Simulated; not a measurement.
# Er3Ge2HgAl3, PBE: a self-consistent calculation at fixed positions

Program: an electronic-structure code (development build), plane waves with its own PAW datasets. The cell is a known structure type with other elements put in, at an estimated volume. It was generated, and needn't be a real material.

## Input

Lengths are in Å, energies in eV and positions fractional. Keys for the starting density, mixing and convergence are left out.

```yaml
crystal:
  lattice:
    - [7.13152968, 0.0, 0.0]
    - [-3.56576433, 6.17608539, 0.0]
    - [0.0, 0.0, 4.32732329]
  atoms:
    - { symbol: Er, position: [0.0, 0.40859, 0.5], spin: 3.0 }
    - { symbol: Er, position: [0.40859, 0.0, 0.5], spin: -3.0 }
    - { symbol: Er, position: [0.59141, 0.59141, 0.5], spin: 3.0 }
    - { symbol: Ge, position: [0.6667, 0.3333, 0.0], spin: 0.0 }
    - { symbol: Ge, position: [0.3333, 0.6667, 0.0], spin: 0.0 }
    - { symbol: Hg, position: [0.0, 0.0, 0.5], spin: 0.0 }
    - { symbol: Al, position: [0.7666, 0.0, 0.0], spin: 0.0 }
    - { symbol: Al, position: [0.2334, 0.2334, 0.0], spin: 0.0 }
    - { symbol: Al, position: [0.0, 0.7666, 0.0], spin: 0.0 }
kpoints:
  mp_grid: { grid: [3, 3, 4], shift: [0.0, 0.0, 0.5] }
magnetization:
  spin_polarized: true
scf:
  occupations: { method: fermi_dirac }
hamiltonian:
  pseudopotentials: { kind: paw }
  xc: pbe
basis:
  ecutwfc: 420
```

## Result

- Free energy: -60282.4436 eV per cell, -6698.0493 eV per atom (its zero depends on the PAW datasets)
- Energy extrapolated to zero smearing: -60282.2003 eV per cell
- Valence electrons: 123
- k-points at the start of the run: 18 (the crystal's symmetry wasn't imposed)
- Spin: collinear
- Total spin moment of the cell: about 2.5 μB

Electrons near each atom are the smooth valence density's integral over a sphere (radii in Å: Er 1.40, Ge 1.40, Hg 1.40, Al 1.40). The spheres may overlap, only waves up to 11 Å⁻¹ are summed, and the values aren't ionic charges. The spin moments are the program's own, from other spheres that don't overlap.

| Atom | Electrons | Spin moment, μB |
|---|---|---|
| Er 1 | 19.98 | 2.50 |
| Er 2 | 19.98 | -2.50 |
| Er 3 | 19.98 | 2.50 |
| Ge 4 | 13.03 | 0.00 |
| Ge 5 | 13.03 | 0.00 |
| Hg 6 | 18.93 | 0.00 |
| Al 7 | 2.03 | 0.00 |
| Al 8 | 2.03 | 0.00 |
| Al 9 | 2.03 | 0.00 |

Long-wave Fourier components of the smooth valence density, as its integral over the cell times exp(-iG·r), in electrons:

| h k l | d, Å | Re | Im |
|---|---|---|---|
| 1 0 0 | 6.176 | -5.71 | 0.00 |
| 1 -1 0 | 6.176 | -5.73 | 0.00 |
| 0 1 0 | 6.176 | -5.71 | 0.00 |
| 0 0 1 | 4.327 | -41.0 | 0.00 |
| 2 -1 0 | 3.566 | 14.5 | 30.5 |
| 1 1 0 | 3.566 | 14.5 | -30.5 |
| 1 -2 0 | 3.566 | 14.5 | -30.5 |
| 1 0 1 | 3.544 | -12.8 | 0.00 |
| 1 0 -1 | 3.544 | -12.8 | 0.00 |
| 1 -1 1 | 3.544 | -12.8 | 0.00 |
| 1 -1 -1 | 3.544 | -12.8 | 0.00 |
| 0 1 1 | 3.544 | -12.8 | 0.00 |
| 0 1 -1 | 3.544 | -12.8 | 0.00 |
| 2 0 0 | 3.088 | 29.1 | 0.00 |

This state isn't known to be the ground state. An open f shell has many self-consistent states, and a run often ends in a higher one.
